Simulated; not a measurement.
# B4Os6Lu2, PBE: a self-consistent calculation at fixed positions

Program: an electronic-structure code (development build), plane waves with its own PAW datasets. The cell is disordered. It was generated, and needn't be a real material.

## Input

Lengths are in Å, energies in eV and positions fractional. Keys for the starting density, mixing and convergence are left out.

```yaml
crystal:
  lattice:
    - [5.38659, 1.148667, 0.033431]
    - [-0.238617, 6.04373, -1.162024]
    - [0.518065, -0.342269, 4.991757]
  atoms:
    - { symbol: B, position: [0.628665, 0.273148, 0.185447] }
    - { symbol: B, position: [0.371919, 0.784911, 0.189764] }
    - { symbol: B, position: [0.180102, 0.347635, 0.570331] }
    - { symbol: B, position: [0.694623, 0.022191, 0.298161] }
    - { symbol: Os, position: [0.265478, 0.476316, 0.231171] }
    - { symbol: Os, position: [0.84918, 0.446098, 0.451052] }
    - { symbol: Os, position: [0.008734, 0.859532, 0.430977] }
    - { symbol: Os, position: [0.893365, 0.461474, 0.979237] }
    - { symbol: Os, position: [0.17876, 0.688046, 0.840093] }
    - { symbol: Os, position: [0.172349, 0.102788, 0.97092] }
    - { symbol: Lu, position: [0.663938, 0.831415, 0.843178] }
    - { symbol: Lu, position: [0.540618, 0.27174, 0.736258] }
kpoints:
  mp_grid: { grid: [4, 3, 4], shift: [0.0, 0.0, 0.0] }
magnetization:
  spin_polarized: false
scf:
  occupations: { method: fermi_dirac }
  lower_state_search: "off"
hamiltonian:
  pseudopotentials: { kind: paw }
  xc: pbe
basis:
  ecutwfc: 420
```

## Result

- Free energy: -98385.5107 eV per cell, -8198.7926 eV per atom (its zero depends on the PAW datasets)
- Energy extrapolated to zero smearing: -98385.3678 eV per cell
- Valence electrons: 158
- k-points at the start of the run: 26
- Spin: not polarised

Electrons near each atom are the smooth valence density's integral over a sphere (radii in Å: B 1.15, Os 1.40, Lu 1.40). The spheres may overlap, only waves up to 11 Å⁻¹ are summed, and the values aren't ionic charges.

| Atom | Electrons |
|---|---|
| B 1 | 3.28 |
| B 2 | 3.01 |
| B 3 | 3.27 |
| B 4 | 2.96 |
| Os 5 | 15.70 |
| Os 6 | 15.57 |
| Os 7 | 15.11 |
| Os 8 | 15.56 |
| Os 9 | 15.41 |
| Os 10 | 15.05 |
| Lu 11 | 23.49 |
| Lu 12 | 23.68 |

Long-wave Fourier components of the smooth valence density, as its integral over the cell times exp(-iG·r), in electrons:

| h k l | d, Å | Re | Im |
|---|---|---|---|
| 0 1 0 | 5.834 | -16.1 | 0.07 |
| 1 0 0 | 5.377 | 6.45 | 5.77 |
| 0 0 1 | 4.811 | 18.6 | 26.4 |
| 1 1 0 | 4.410 | -9.39 | 17.2 |
| 0 1 -1 | 4.354 | 5.21 | -7.05 |
| 1 0 1 | 3.869 | -21.2 | -31.1 |
| 1 -1 0 | 3.615 | -5.94 | -13.8 |
| 1 1 -1 | 3.415 | -7.39 | -5.08 |
| 1 0 -1 | 3.356 | 9.69 | 15.3 |
| 1 -1 1 | 3.353 | 12.7 | 12.1 |
| 0 1 1 | 3.289 | 3.28 | 14.0 |
| 1 1 1 | 3.109 | -23.8 | -18.9 |
| 0 2 0 | 2.917 | -9.32 | 27.2 |
| 0 2 -1 | 2.874 | 0.90 | 22.7 |

This state isn't known to be the ground state.
